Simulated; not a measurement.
# Ni2C2O6, PBEsol: a self-consistent calculation at fixed positions

Program: an electronic-structure code (development build), plane waves with its own PAW datasets. The cell is strained, with displaced atoms. It was generated, and needn't be a real material.

## Input

Lengths are in Å, energies in eV and positions fractional. Keys for the starting density, mixing and convergence are left out.

```yaml
crystal:
  lattice:
    - [4.472939, 0.028727, -0.011582]
    - [-2.211592, 3.911739, -0.029388]
    - [-2.240512, 1.251072, 4.860063]
  symmetry: { detect: false, time_reversal: true }
  atoms:
    - { symbol: Ni, position: [0.001373, 0.998338, 0.006635], spin: 2.0 }
    - { symbol: Ni, position: [0.508476, 0.493779, 0.515078], spin: 2.0 }
    - { symbol: C, position: [0.268172, 0.744594, 0.750977] }
    - { symbol: C, position: [0.756435, 0.260931, 0.248091] }
    - { symbol: O, position: [0.991179, 0.484293, 0.750315] }
    - { symbol: O, position: [0.528721, 0.754667, 0.746081] }
    - { symbol: O, position: [0.251396, 0.028934, 0.761423] }
    - { symbol: O, position: [0.03898, 0.541831, 0.23996] }
    - { symbol: O, position: [0.466649, 0.244965, 0.247093] }
    - { symbol: O, position: [0.756024, 0.972058, 0.251473] }
kpoints:
  mp_grid: { grid: [5, 5, 4], shift: [0.0, 0.5, 0.5] }
magnetization:
  spin_polarized: true
  magnetic_field: -2.77
scf:
  occupations: { method: fermi_dirac }
  lower_state_search: standard
hamiltonian:
  pseudopotentials: { kind: paw }
  xc: pbesol
basis:
  ecutwfc: 420
```

## Result

- Free energy: -15463.6810 eV per cell, -1546.3681 eV per atom (its zero depends on the PAW datasets)
- Energy extrapolated to zero smearing: -15463.6800 eV per cell
- Valence electrons: 80
- k-points at the start of the run: 50
- Spin: collinear
- Total spin moment of the cell: about 0.0 μB

Electrons near each atom are the smooth valence density's integral over a sphere (radii in Å: Ni 1.38, C 1.06, O 0.95). The spheres may overlap, only waves up to 11 Å⁻¹ are summed, and the values aren't ionic charges. The spin moments are the program's own, from other spheres that don't overlap.

| Atom | Electrons | Spin moment, μB |
|---|---|---|
| Ni 1 | 17.87 | -1.49 |
| Ni 2 | 17.67 | 1.49 |
| C 3 | 6.67 | 0.00 |
| C 4 | 6.08 | 0.00 |
| O 5 | 6.08 | 0.00 |
| O 6 | 6.21 | 0.00 |
| O 7 | 5.91 | 0.01 |
| O 8 | 5.98 | -0.01 |
| O 9 | 6.02 | 0.00 |
| O 10 | 5.97 | -0.01 |

Long-wave Fourier components of the smooth valence density, as the integral over the cell of the density times exp(-iG·r), in electrons:

| h k l | d, Å | Re | Im |
|---|---|---|---|
| 0 0 1 | 4.865 | 0.77 | 0.85 |
| 0 1 0 | 3.808 | 0.13 | 0.35 |
| 1 0 0 | 3.762 | 0.04 | -0.43 |
| 1 -1 -1 | 3.732 | 0.42 | 0.01 |
| 1 0 -1 | 3.464 | 18.0 | 1.02 |
| 0 1 1 | 3.432 | 17.8 | -1.55 |
| 1 -1 0 | 3.422 | 17.7 | -1.22 |
| 0 1 -1 | 2.697 | 34.2 | 2.31 |
| 1 0 1 | 2.650 | 34.2 | -3.27 |
| 1 -1 -2 | 2.647 | 33.3 | 1.13 |
| 0 0 2 | 2.433 | -1.89 | -3.50 |
| 1 0 -2 | 2.354 | -0.30 | 0.16 |
| 1 -1 1 | 2.334 | -0.63 | 0.76 |
| 0 1 2 | 2.323 | 0.23 | 1.30 |

This state isn't known to be the ground state.
